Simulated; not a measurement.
# Ag3Sb3Au3, a composed functional: a self-consistent calculation at fixed positions

Program: an electronic-structure code (development build), plane waves with its own PAW datasets. The cell is a known structure type with other elements put in, then strained and with its atoms displaced. It was generated, and needn't be a real material.

## Input

Lengths are in Å, energies in eV and positions fractional. Keys for the starting density, mixing and convergence are left out.

```yaml
crystal:
  lattice:
    - [3.703337, 6.185361, 0.026708]
    - [-3.514082, 6.076095, 0.011695]
    - [0.008854, 0.013076, 4.437783]
  atoms:
    - { symbol: Ag, position: [0.18108, 0.824777, 0.552523] }
    - { symbol: Ag, position: [0.725151, 0.005154, 0.506879] }
    - { symbol: Ag, position: [0.007049, 0.266698, 0.486154] }
    - { symbol: Sb, position: [0.966141, 0.975032, 0.004379] }
    - { symbol: Sb, position: [0.364577, 0.312932, 0.455403] }
    - { symbol: Sb, position: [0.703363, 0.626056, 0.471886] }
    - { symbol: Au, position: [0.598263, 0.436657, 0.043319] }
    - { symbol: Au, position: [0.407325, 0.001678, 0.912692] }
    - { symbol: Au, position: [0.99505, 0.568396, 0.01901] }
kpoints:
  mp_grid: { grid: [3, 3, 4], shift: [0.0, 0.0, 0.0] }
magnetization:
  spin_polarized: false
scf:
  occupations: { method: tetrahedron }
hamiltonian:
  pseudopotentials: { kind: paw }
  xc:
    exchange: { pbe: { weight: 1.0, kappa: 0.992, mu: 0.1862 } }
    correlation: { pbe: 1.0 }
basis:
  ecutwfc: 420
```

## Result

- Free energy: -81368.3171 eV per cell, -9040.9241 eV per atom (its zero depends on the PAW datasets)
- Valence electrons: 159
- k-points at the start of the run: 19
- Spin: not polarised

Electrons near each atom are the smooth valence density's integral over a sphere (radii in Å: Ag 1.40, Sb 1.40, Au 1.40). The spheres may overlap, only waves up to 11 Å⁻¹ are summed, and the values aren't ionic charges.

| Atom | Electrons |
|---|---|
| Ag 1 | 18.16 |
| Ag 2 | 18.26 |
| Ag 3 | 18.22 |
| Sb 4 | 13.23 |
| Sb 5 | 13.11 |
| Sb 6 | 13.21 |
| Au 7 | 17.77 |
| Au 8 | 17.70 |
| Au 9 | 17.78 |

Long-wave Fourier components of the smooth valence density, as its integral over the cell times exp(-iG·r), in electrons:

| h k l | d, Å | Re | Im |
|---|---|---|---|
| 1 0 0 | 6.302 | 11.0 | 7.01 |
| 0 1 0 | 6.136 | 7.73 | -2.70 |
| 1 1 0 | 6.128 | -0.65 | -1.87 |
| 0 0 1 | 4.438 | -14.1 | 0.91 |
| 1 0 1 | 3.640 | 4.11 | -1.53 |
| 1 0 -1 | 3.617 | -14.3 | 2.12 |
| 1 -1 0 | 3.607 | 0.20 | -15.5 |
| 1 1 1 | 3.605 | 2.70 | -1.24 |
| 2 1 0 | 3.603 | 1.16 | -2.81 |
| 0 1 -1 | 3.596 | -3.30 | -10.2 |
| 0 1 1 | 3.595 | -17.7 | 23.1 |
| 1 1 -1 | 3.584 | -3.37 | 1.68 |
| 1 2 0 | 3.510 | 4.78 | 18.7 |
| 2 0 0 | 3.151 | 12.7 | -6.85 |

This state isn't known to be the ground state.
